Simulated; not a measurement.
# SnCu2, revPBE: a self-consistent calculation at fixed positions

Program: an electronic-structure code (development build), plane waves with its own PAW datasets. The cell is a known structure type with other elements put in, at an estimated volume. It was generated, and needn't be a real material.

## Input

Lengths are in Å, energies in eV and positions fractional. Keys for the starting density, mixing and convergence are left out.

```yaml
crystal:
  lattice:
    - [0.0, 3.30363, 3.30363]
    - [3.30363, 0.0, 3.30363]
    - [3.30363, 3.30363, 0.0]
  atoms:
    - { symbol: Sn, position: [0.0, 0.0, 0.0] }
    - { symbol: Cu, position: [0.25, 0.25, 0.25] }
    - { symbol: Cu, position: [0.75, 0.75, 0.75] }
kpoints:
  mp_grid: { grid: [5, 5, 5], shift: [0.0, 0.0, 0.0] }
magnetization:
  spin_polarized: false
scf:
  occupations: { method: gaussian, width: 0.1016 }
  lower_state_search: "off"
hamiltonian:
  pseudopotentials: { kind: paw }
  xc: revpbe
basis:
  ecutwfc: 420
```

## Result

- Free energy: -19286.8790 eV per cell, -6428.9597 eV per atom (its zero depends on the PAW datasets)
- Energy extrapolated to zero smearing: -19286.8717 eV per cell
- Valence electrons: 52
- k-points at the start of the run: 10
- Spin: not polarised

Electrons near each atom are the smooth valence density's integral over a sphere (radii in Å: Sn 1.40, Cu 1.40). The spheres may overlap, only waves up to 11 Å⁻¹ are summed, and the values aren't ionic charges.

| Atom | Electrons |
|---|---|
| Sn 1 | 12.05 |
| Cu 2 | 18.11 |
| Cu 3 | 18.11 |

Long-wave Fourier components of the smooth valence density, as its integral over the cell times exp(-iG·r), in electrons:

| h k l | d, Å | Re | Im |
|---|---|---|---|
| 0 0 1 | 3.815 | 9.65 | 0.00 |
| 0 1 0 | 3.815 | 9.65 | 0.00 |
| 1 0 0 | 3.815 | 9.65 | 0.00 |
| 1 1 1 | 3.815 | 9.65 | 0.00 |
| 0 1 1 | 3.304 | -21.5 | 0.00 |
| 1 0 1 | 3.304 | -21.5 | 0.00 |
| 1 1 0 | 3.304 | -21.5 | 0.00 |
| 0 1 -1 | 2.336 | 31.8 | 0.00 |
| 1 0 -1 | 2.336 | 31.8 | 0.00 |
| 1 1 2 | 2.336 | 31.8 | 0.00 |
| 1 2 1 | 2.336 | 31.8 | 0.00 |
| 1 -1 0 | 2.336 | 31.8 | 0.00 |
| 2 1 1 | 2.336 | 31.8 | 0.00 |
| 1 1 -1 | 1.992 | 5.16 | 0.00 |

This state isn't known to be the ground state.
